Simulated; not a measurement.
# S8Cr5K, a composed functional: a self-consistent calculation at fixed positions

Program: an electronic-structure code (development build), plane waves with its own PAW datasets. The cell matches entry 1537445 of the Crystallography Open Database, at 1.006 times its volume per atom.

## Input

Lengths are in Å, energies in eV and positions fractional. Keys for the starting density, mixing and convergence are left out.

```yaml
crystal:
  lattice:
    - [8.91662416, 1.72691333, 0.0]
    - [8.91662416, -1.72691333, 0.0]
    - [2.22973719, 0.0, -8.32147782]
  atoms:
    - { symbol: S, position: [0.0849, 0.0849, 0.1769] }
    - { symbol: S, position: [0.9151, 0.9151, 0.8231] }
    - { symbol: S, position: [0.239, 0.239, 0.843] }
    - { symbol: S, position: [0.761, 0.761, 0.157] }
    - { symbol: Cr, position: [0.0, 0.0, 0.0] }
    - { symbol: Cr, position: [0.3428, 0.3428, 0.9783] }
    - { symbol: Cr, position: [0.6572, 0.6572, 0.0217] }
    - { symbol: Cr, position: [0.2945, 0.2945, 0.3372] }
    - { symbol: Cr, position: [0.7055, 0.7055, 0.6628] }
    - { symbol: S, position: [0.5754, 0.5754, 0.8437] }
    - { symbol: S, position: [0.4246, 0.4246, 0.1563] }
    - { symbol: S, position: [0.1685, 0.1685, 0.51] }
    - { symbol: S, position: [0.8315, 0.8315, 0.49] }
    - { symbol: K, position: [0.5, 0.5, 0.5] }
kpoints:
  mp_grid: { grid: [5, 5, 2], shift: [0.5, 0.5, 0.5] }
magnetization:
  spin_polarized: false
scf:
  occupations: { method: fermi_dirac }
  lower_state_search: "off"
hamiltonian:
  pseudopotentials: { kind: paw }
  xc:
    exchange: { pbe: { weight: 1.0, kappa: 0.784, mu: 0.2501 } }
    correlation: lda
basis:
  ecutwfc: 420
```

## Result

- Free energy: -26031.4622 eV per cell, -1859.3902 eV per atom (its zero depends on the PAW datasets)
- Energy extrapolated to zero smearing: -26031.0840 eV per cell
- Valence electrons: 127
- k-points at the start of the run: 15
- Spin: not polarised

Electrons near each atom are the smooth valence density's integral over a sphere (radii in Å: S 1.32, Cr 1.40, K 1.40). The spheres may overlap, only waves up to 11 Å⁻¹ are summed, and the values aren't ionic charges.

| Atom | Electrons |
|---|---|
| S 1 | 5.44 |
| S 2 | 5.44 |
| S 3 | 5.47 |
| S 4 | 5.47 |
| Cr 5 | 13.53 |
| Cr 6 | 13.46 |
| Cr 7 | 13.46 |
| Cr 8 | 13.46 |
| Cr 9 | 13.46 |
| S 10 | 5.51 |
| S 11 | 5.51 |
| S 12 | 5.44 |
| S 13 | 5.44 |
| K 14 | 7.83 |

Long-wave Fourier components of the smooth valence density, as its integral over the cell times exp(-iG·r), in electrons:

| h k l | d, Å | Re | Im |
|---|---|---|---|
| 1 1 0 | 8.613 | -16.2 | 0.00 |
| 0 0 1 | 8.322 | 23.3 | 0.00 |
| 1 1 1 | 6.951 | 20.6 | 0.00 |
| 1 1 -1 | 5.334 | 2.63 | 0.00 |
| 2 2 1 | 4.306 | -28.1 | 0.00 |
| 2 2 0 | 4.306 | 8.98 | 0.00 |
| 1 1 2 | 4.196 | -2.97 | 0.00 |
| 0 0 2 | 4.161 | 25.5 | 0.00 |
| 2 2 2 | 3.475 | 16.4 | 0.00 |
| 2 2 -1 | 3.475 | 5.08 | 0.00 |
| 1 1 -2 | 3.416 | 25.8 | 0.00 |
| 0 1 0 | 3.386 | -8.69 | 0.00 |
| 1 0 0 | 3.386 | -8.69 | 0.00 |
| 0 1 1 | 3.194 | -9.58 | 0.00 |

This state isn't known to be the ground state.
